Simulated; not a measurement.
# O7SrTl2B2, a composed functional: a self-consistent calculation at fixed positions

Program: an electronic-structure code (development build), plane waves with its own PAW datasets. The cell is a known structure type with other elements put in, at an estimated volume. It was generated, and needn't be a real material.

## Input

Lengths are in Å, energies in eV and positions fractional. Keys for the starting density, mixing and convergence are left out.

```yaml
crystal:
  lattice:
    - [2.624493, 4.545747, 0.0]
    - [-2.624493, 4.545747, 0.0]
    - [0.0, -3.030495, 8.540075]
  atoms:
    - { symbol: O, position: [0.5, 0.4999, 0.4999] }
    - { symbol: O, position: [0.3205, 0.9572, 0.7927] }
    - { symbol: O, position: [0.515, 0.3205, 0.7927] }
    - { symbol: O, position: [0.9572, 0.515, 0.7927] }
    - { symbol: O, position: [0.485, 0.0428, 0.2073] }
    - { symbol: O, position: [0.0428, 0.6795, 0.2073] }
    - { symbol: O, position: [0.6795, 0.485, 0.2073] }
    - { symbol: Sr, position: [0.0, 0.0, 0.0] }
    - { symbol: Tl, position: [0.5704, 0.5703, 0.7111] }
    - { symbol: Tl, position: [0.4296, 0.4297, 0.2889] }
    - { symbol: B, position: [0.7353, 0.7352, 0.2058] }
    - { symbol: B, position: [0.2647, 0.2648, 0.7942] }
kpoints:
  mp_grid: { grid: [4, 4, 2], shift: [0.5, 0.5, 0.0] }
magnetization:
  spin_polarized: false
scf:
  occupations: { method: fermi_dirac }
  lower_state_search: "off"
hamiltonian:
  pseudopotentials: { kind: paw }
  xc: { exchange: { pbe: 0.83, rpw86: 0.17 }, correlation: pbe }
basis:
  ecutwfc: 420
```

## Result

- Free energy: -30751.7041 eV per cell, -2562.6420 eV per atom (its zero depends on the PAW datasets)
- Energy extrapolated to zero smearing: -30751.7041 eV per cell
- Valence electrons: 84
- k-points at the start of the run: 16
- Spin: not polarised

Electrons near each atom are the smooth valence density's integral over a sphere (radii in Å: O 0.95, Sr 1.40, Tl 1.40, B 1.15). The spheres may overlap, only waves up to 11 Å⁻¹ are summed, and the values aren't ionic charges.

| Atom | Electrons |
|---|---|
| O 1 | 5.98 |
| O 2 | 5.89 |
| O 3 | 5.89 |
| O 4 | 5.89 |
| O 5 | 5.89 |
| O 6 | 5.89 |
| O 7 | 5.89 |
| Sr 8 | 7.92 |
| Tl 9 | 12.88 |
| Tl 10 | 12.88 |
| B 11 | 4.08 |
| B 12 | 4.08 |

Long-wave Fourier components of the smooth valence density, as its integral over the cell times exp(-iG·r), in electrons:

| h k l | d, Å | Re | Im |
|---|---|---|---|
| 0 0 1 | 8.540 | 7.74 | 0.00 |
| 0 1 0 | 4.476 | -21.0 | 0.00 |
| 1 0 0 | 4.476 | -21.0 | 0.00 |
| 1 1 -1 | 4.476 | -21.0 | 0.00 |
| 0 1 -1 | 4.284 | 13.0 | 0.00 |
| 1 0 -1 | 4.284 | 13.0 | 0.00 |
| 1 1 0 | 4.284 | 13.0 | 0.00 |
| 0 0 2 | 4.270 | -34.6 | 0.01 |
| 0 1 1 | 3.707 | 14.5 | 0.01 |
| 1 0 1 | 3.707 | 14.5 | 0.00 |
| 1 1 -2 | 3.707 | 14.5 | 0.00 |
| 0 1 -2 | 3.401 | 9.38 | 0.00 |
| 1 0 -2 | 3.401 | 9.38 | 0.01 |
| 1 1 1 | 3.401 | 9.38 | -0.01 |

This state isn't known to be the ground state.
